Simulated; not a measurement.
# Pt8Si7Yb4, PBE: a self-consistent calculation at fixed positions

Program: an electronic-structure code (development build), plane waves with its own PAW datasets. The cell is a crystal's, with a point defect. It was generated, and needn't be a real material.

## Input

Lengths are in Å, energies in eV and positions fractional. Keys for the starting density, mixing and convergence are left out.

```yaml
crystal:
  lattice:
    - [-2.003186, 2.047828, 4.907703]
    - [6.11508, 2.034443, 4.957167]
    - [1.9898, 6.0482, -4.873633]
  atoms:
    - { symbol: Pt, position: [0.997142, 0.12285, 0.619856] }
    - { symbol: Pt, position: [0.496777, 0.624213, 0.623016] }
    - { symbol: Pt, position: [0.485773, 0.128734, 0.117133] }
    - { symbol: Pt, position: [0.007157, 0.625381, 0.119337] }
    - { symbol: Pt, position: [0.003884, 0.376548, 0.87509] }
    - { symbol: Pt, position: [0.503314, 0.872217, 0.874152] }
    - { symbol: Pt, position: [0.497261, 0.376845, 0.370155] }
    - { symbol: Pt, position: [0.999452, 0.876118, 0.376804] }
    - { symbol: Si, position: [0.866909, 0.184259, 0.311937] }
    - { symbol: Si, position: [0.362841, 0.690228, 0.305089] }
    - { symbol: Si, position: [0.372581, 0.188149, 0.806032] }
    - { symbol: Si, position: [0.115194, 0.320417, 0.183792] }
    - { symbol: Si, position: [0.635318, 0.812656, 0.192742] }
    - { symbol: Si, position: [0.629496, 0.314431, 0.684637] }
    - { symbol: Si, position: [0.118562, 0.814528, 0.684765] }
    - { symbol: Yb, position: [0.995718, 0.994673, 0.999413] }
    - { symbol: Yb, position: [0.504426, 0.494289, 0.999582] }
    - { symbol: Yb, position: [0.503891, 0.998488, 0.497523] }
    - { symbol: Yb, position: [0.993142, 0.50775, 0.501687] }
kpoints:
  mp_grid: { grid: [4, 3, 3], shift: [0.5, 0.5, 0.5] }
magnetization:
  spin_polarized: false
scf:
  occupations: { method: fermi_dirac, width: 0.0723 }
  lower_state_search: "off"
hamiltonian:
  pseudopotentials: { kind: paw }
  xc: pbe
basis:
  ecutwfc: 420
```

## Result

- Free energy: -159830.4872 eV per cell, -8412.1309 eV per atom (its zero depends on the PAW datasets)
- Energy extrapolated to zero smearing: -159830.3275 eV per cell
- Valence electrons: 268
- k-points at the start of the run: 18
- Spin: not polarised

Electrons near each atom are the smooth valence density's integral over a sphere (radii in Å: Pt 1.40, Si 1.40, Yb 1.40). The spheres may overlap, only waves up to 11 Å⁻¹ are summed, and the values aren't ionic charges.

| Atom | Electrons |
|---|---|
| Pt 1 | 17.45 |
| Pt 2 | 17.26 |
| Pt 3 | 17.41 |
| Pt 4 | 17.31 |
| Pt 5 | 17.29 |
| Pt 6 | 17.21 |
| Pt 7 | 17.43 |
| Pt 8 | 17.50 |
| Si 9 | 4.15 |
| Si 10 | 4.13 |
| Si 11 | 4.05 |
| Si 12 | 4.11 |
| Si 13 | 4.04 |
| Si 14 | 4.09 |
| Si 15 | 3.97 |
| Yb 16 | 22.06 |
| Yb 17 | 22.07 |
| Yb 18 | 22.07 |
| Yb 19 | 22.06 |

Long-wave Fourier components of the smooth valence density, as its integral over the cell times exp(-iG·r), in electrons:

| h k l | d, Å | Re | Im |
|---|---|---|---|
| 0 1 0 | 7.535 | 0.68 | -1.41 |
| 0 0 1 | 7.463 | -0.68 | -2.68 |
| 0 1 1 | 5.723 | 1.10 | -1.74 |
| 1 1 0 | 5.112 | 2.37 | 2.01 |
| 1 0 -1 | 5.067 | -1.53 | -1.13 |
| 0 1 -1 | 4.963 | -2.21 | -3.15 |
| 1 0 0 | 4.951 | -1.30 | -1.25 |
| 1 1 -1 | 4.911 | -36.7 | -0.05 |
| 0 2 0 | 3.767 | 65.1 | 2.50 |
| 1 2 0 | 3.754 | -0.40 | 1.72 |
| 1 1 1 | 3.754 | 62.4 | 1.91 |
| 1 -1 -1 | 3.735 | 64.6 | 0.61 |
| 0 0 2 | 3.732 | 67.3 | -0.94 |
| 1 0 -2 | 3.700 | 2.98 | 4.70 |

This state isn't known to be the ground state.
